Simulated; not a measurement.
# Te3Cl3Bi3, r2SCAN: a self-consistent calculation at fixed positions

Program: an electronic-structure code (development build), plane waves with its own PAW datasets. The cell is a slab in vacuum. It was generated, and needn't be a real material.

## Input

Lengths are in Å, energies in eV and positions fractional. Keys for the starting density, mixing and convergence are left out.

```yaml
crystal:
  lattice:
    - [6.679436, 0.0, 0.0]
    - [0.203843, -7.3538, 0.0]
    - [0.0, 0.0, 21.138428]
  atoms:
    - { symbol: Te, position: [0.413722, 0.586181, 0.40444491] }
    - { symbol: Te, position: [0.426638, 0.070074, 0.49671959] }
    - { symbol: Te, position: [0.408848, 0.584078, 0.59423016] }
    - { symbol: Cl, position: [0.728604, 0.921691, 0.40347544] }
    - { symbol: Cl, position: [0.711022, 0.413051, 0.49965569] }
    - { symbol: Cl, position: [0.714647, 0.915039, 0.59788874] }
    - { symbol: Bi, position: [0.98884, 0.243072, 0.40211126] }
    - { symbol: Bi, position: [0.992098, 0.741868, 0.49941332] }
    - { symbol: Bi, position: [0.994827, 0.255729, 0.59350537] }
kpoints:
  mp_grid: { grid: [3, 3, 1], shift: [0.0, 0.5, 0.0] }
magnetization:
  spin_polarized: false
scf:
  occupations: { method: fermi_dirac }
  lower_state_search: "off"
hamiltonian:
  pseudopotentials: { kind: paw }
  xc: r2scan
efield:
  axis: 3
  dipole_correction: true
basis:
  ecutwfc: 500
```

## Result

- Free energy: -61464.3570 eV per cell, -6829.3730 eV per atom (its zero depends on the PAW datasets)
- Energy extrapolated to zero smearing: -61464.2379 eV per cell
- Valence electrons: 114
- k-points at the start of the run: 5
- Spin: not polarised

Electrons near each atom are the smooth valence density's integral over a sphere (radii in Å: Te 1.40, Cl 1.28, Bi 1.40). The spheres may overlap, only waves up to 11 Å⁻¹ are summed, and the values aren't ionic charges.

| Atom | Electrons |
|---|---|
| Te 1 | 13.87 |
| Te 2 | 13.78 |
| Te 3 | 13.86 |
| Cl 4 | 6.12 |
| Cl 5 | 6.08 |
| Cl 6 | 6.11 |
| Bi 7 | 12.52 |
| Bi 8 | 12.44 |
| Bi 9 | 12.52 |

Long-wave Fourier components of the smooth valence density, as the integral over the cell of the density times exp(-iG·r), in electrons:

| h k l | d, Å | Re | Im |
|---|---|---|---|
| 0 0 1 | 21.138 | -99.2 | -0.79 |
| 0 0 2 | 10.569 | 61.6 | 1.08 |
| 0 1 0 | 7.354 | -6.85 | -1.48 |
| 0 0 3 | 7.046 | -17.9 | -0.77 |
| 0 1 1 | 6.946 | 4.09 | -0.18 |
| 0 1 -1 | 6.946 | 4.87 | 1.43 |
| 1 0 0 | 6.677 | -2.23 | -1.64 |
| 1 0 1 | 6.367 | 2.42 | 1.31 |
| 1 0 -1 | 6.367 | 1.82 | 1.60 |
| 0 1 2 | 6.036 | 2.00 | 2.99 |
| 0 1 -2 | 6.036 | 1.11 | 0.08 |
| 1 0 2 | 5.645 | -2.30 | -0.93 |
| 1 0 -2 | 5.645 | -1.29 | -0.91 |
| 0 0 4 | 5.285 | -14.8 | 0.16 |

This state isn't known to be the ground state.
